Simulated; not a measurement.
# F12CdSn2Mn, PBE: a self-consistent calculation at fixed positions

Program: an electronic-structure code (development build), plane waves with its own PAW datasets. The cell is a stack of two films. It was generated, and needn't be a real material.

## Input

Lengths are in Å, energies in eV and positions fractional. Keys for the starting density, mixing and convergence are left out.

```yaml
crystal:
  lattice:
    - [5.367475, 0.096158, 0.009681]
    - [0.095115, 5.316761, 0.053996]
    - [0.014714, 0.082968, 8.160045]
  atoms:
    - { symbol: F, position: [0.782789, 0.795298, 0.252902] }
    - { symbol: F, position: [0.685418, 0.274605, 0.361569] }
    - { symbol: F, position: [0.970433, 0.348686, 0.069041] }
    - { symbol: F, position: [0.488745, 0.142334, 0.046933] }
    - { symbol: F, position: [0.146386, 0.157965, 0.408637] }
    - { symbol: F, position: [0.289203, 0.563301, 0.248167] }
    - { symbol: Cd, position: [0.14161, 0.961088, 0.148529] }
    - { symbol: Sn, position: [0.625513, 0.465259, 0.161979] }
    - { symbol: Sn, position: [0.198851, 0.876198, 0.857394] }
    - { symbol: Mn, position: [0.682358, 0.341214, 0.847541] }
    - { symbol: F, position: [0.876856, 0.362573, 0.566995] }
    - { symbol: F, position: [0.27294, 0.168554, 0.750392] }
    - { symbol: F, position: [0.879171, 0.97519, 0.948566] }
    - { symbol: F, position: [0.971059, 0.805933, 0.64181] }
    - { symbol: F, position: [0.082534, 0.521007, 0.919423] }
    - { symbol: F, position: [0.481372, 0.700838, 0.720072] }
kpoints:
  mp_grid: { grid: [4, 4, 3], shift: [0.0, 0.5, 0.0] }
magnetization:
  spin_polarized: false
scf:
  occupations: { method: fermi_dirac, width: 0.0112 }
  lower_state_search: "off"
hamiltonian:
  pseudopotentials: { kind: paw }
  xc: pbe
basis:
  ecutwfc: 420
```

## Result

- Free energy: -33886.6018 eV per cell, -2117.9126 eV per atom (its zero depends on the PAW datasets)
- Energy extrapolated to zero smearing: -33886.5939 eV per cell
- Valence electrons: 147
- k-points at the start of the run: 24
- Spin: not polarised

Electrons near each atom are the smooth valence density's integral over a sphere (radii in Å: F 0.96, Cd 1.40, Sn 1.40, Mn 1.40). The spheres may overlap, only waves up to 11 Å⁻¹ are summed, and the values aren't ionic charges.

| Atom | Electrons |
|---|---|
| F 1 | 6.65 |
| F 2 | 6.67 |
| F 3 | 6.77 |
| F 4 | 6.70 |
| F 5 | 6.48 |
| F 6 | 6.67 |
| Cd 7 | 18.72 |
| Sn 8 | 12.58 |
| Sn 9 | 12.94 |
| Mn 10 | 13.71 |
| F 11 | 6.40 |
| F 12 | 6.74 |
| F 13 | 6.77 |
| F 14 | 6.57 |
| F 15 | 6.73 |
| F 16 | 6.62 |

Long-wave Fourier components of the smooth valence density, as its integral over the cell times exp(-iG·r), in electrons:

| h k l | d, Å | Re | Im |
|---|---|---|---|
| 0 0 1 | 8.159 | 36.3 | -4.74 |
| 1 0 0 | 5.365 | 16.2 | -2.91 |
| 0 1 0 | 5.313 | 4.56 | -10.9 |
| 0 1 1 | 4.494 | 3.40 | -0.34 |
| 1 0 1 | 4.489 | 2.77 | -6.20 |
| 1 0 -1 | 4.476 | 0.33 | -5.08 |
| 0 1 -1 | 4.412 | 8.58 | 0.31 |
| 0 0 2 | 4.079 | -17.4 | -3.37 |
| 1 1 0 | 3.845 | 32.8 | -17.1 |
| 1 -1 0 | 3.709 | 1.88 | -33.4 |
| 1 1 1 | 3.501 | 12.4 | -1.67 |
| 1 1 -1 | 3.455 | 12.5 | 4.96 |
| 1 -1 -1 | 3.392 | -6.12 | -0.96 |
| 1 -1 1 | 3.362 | -4.61 | -28.3 |

This state isn't known to be the ground state.
